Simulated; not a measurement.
# Au2Rb2I6, r2SCAN: a self-consistent calculation at fixed positions

Program: an electronic-structure code (development build), plane waves with its own PAW datasets. The cell matches entry 2206809 of the Crystallography Open Database, at 0.988 times its volume per atom.

## Input

Lengths are in Å, energies in eV and positions fractional. Keys for the starting density, mixing and convergence are left out.

```yaml
crystal:
  lattice:
    - [3.357641, 3.949486, 5.877335]
    - [3.357641, -3.949486, 5.877335]
    - [8.68867, 0.0, 0.0]
  atoms:
    - { symbol: Au, position: [0.0, 0.0, 0.0] }
    - { symbol: Au, position: [0.5, 0.5, 0.5] }
    - { symbol: Rb, position: [0.7328, 0.7328, 0.7643] }
    - { symbol: Rb, position: [0.2672, 0.2672, 0.2357] }
    - { symbol: I, position: [0.27012, 0.80132, 0.18228] }
    - { symbol: I, position: [0.19868, 0.72988, 0.81772] }
    - { symbol: I, position: [0.72988, 0.19868, 0.81772] }
    - { symbol: I, position: [0.80132, 0.27012, 0.18228] }
    - { symbol: I, position: [0.71716, 0.71716, 0.35074] }
    - { symbol: I, position: [0.28284, 0.28284, 0.64926] }
kpoints:
  mp_grid: { grid: [3, 3, 3], shift: [0.0, 0.0, 0.5] }
magnetization:
  spin_polarized: false
scf:
  occupations: { method: gaussian, width: 0.2819 }
  lower_state_search: "off"
hamiltonian:
  pseudopotentials: { kind: paw }
  xc: r2scan
basis:
  ecutwfc: 500
```

## Result

- Free energy: -78058.9221 eV per cell, -7805.8922 eV per atom (its zero depends on the PAW datasets)
- Energy extrapolated to zero smearing: -78058.9217 eV per cell
- Valence electrons: 158
- k-points at the start of the run: 10
- Spin: not polarised

Electrons near each atom are the smooth valence density's integral over a sphere (radii in Å: Au 1.40, Rb 1.40, I 1.40). The spheres may overlap, only waves up to 11 Å⁻¹ are summed, and the values aren't ionic charges.

| Atom | Electrons |
|---|---|
| Au 1 | 17.92 |
| Au 2 | 17.87 |
| Rb 3 | 7.44 |
| Rb 4 | 7.44 |
| I 5 | 15.10 |
| I 6 | 15.10 |
| I 7 | 15.10 |
| I 8 | 15.10 |
| I 9 | 15.15 |
| I 10 | 15.15 |

Long-wave Fourier components of the smooth valence density, as the integral over the cell of the density times exp(-iG·r), in electrons:

| h k l | d, Å | Re | Im |
|---|---|---|---|
| 0 0 1 | 7.544 | 8.54 | 0.00 |
| 0 1 0 | 6.556 | -2.08 | 0.00 |
| 1 0 0 | 6.556 | -2.08 | 0.00 |
| 1 1 1 | 6.436 | 6.92 | 0.00 |
| 1 1 0 | 5.877 | 45.2 | 0.00 |
| 1 0 1 | 5.808 | 46.7 | 0.00 |
| 0 1 1 | 5.808 | 46.7 | 0.00 |
| 0 1 -1 | 4.384 | 27.0 | 0.00 |
| 1 0 -1 | 4.384 | 27.0 | 0.00 |
| 1 1 2 | 4.284 | 10.6 | 0.00 |
| 1 -1 0 | 3.950 | 15.4 | 0.00 |
| 2 1 1 | 3.917 | 12.8 | 0.00 |
| 1 2 1 | 3.917 | 12.8 | 0.00 |
| 1 1 -1 | 3.810 | 54.5 | 0.00 |

This state isn't known to be the ground state.
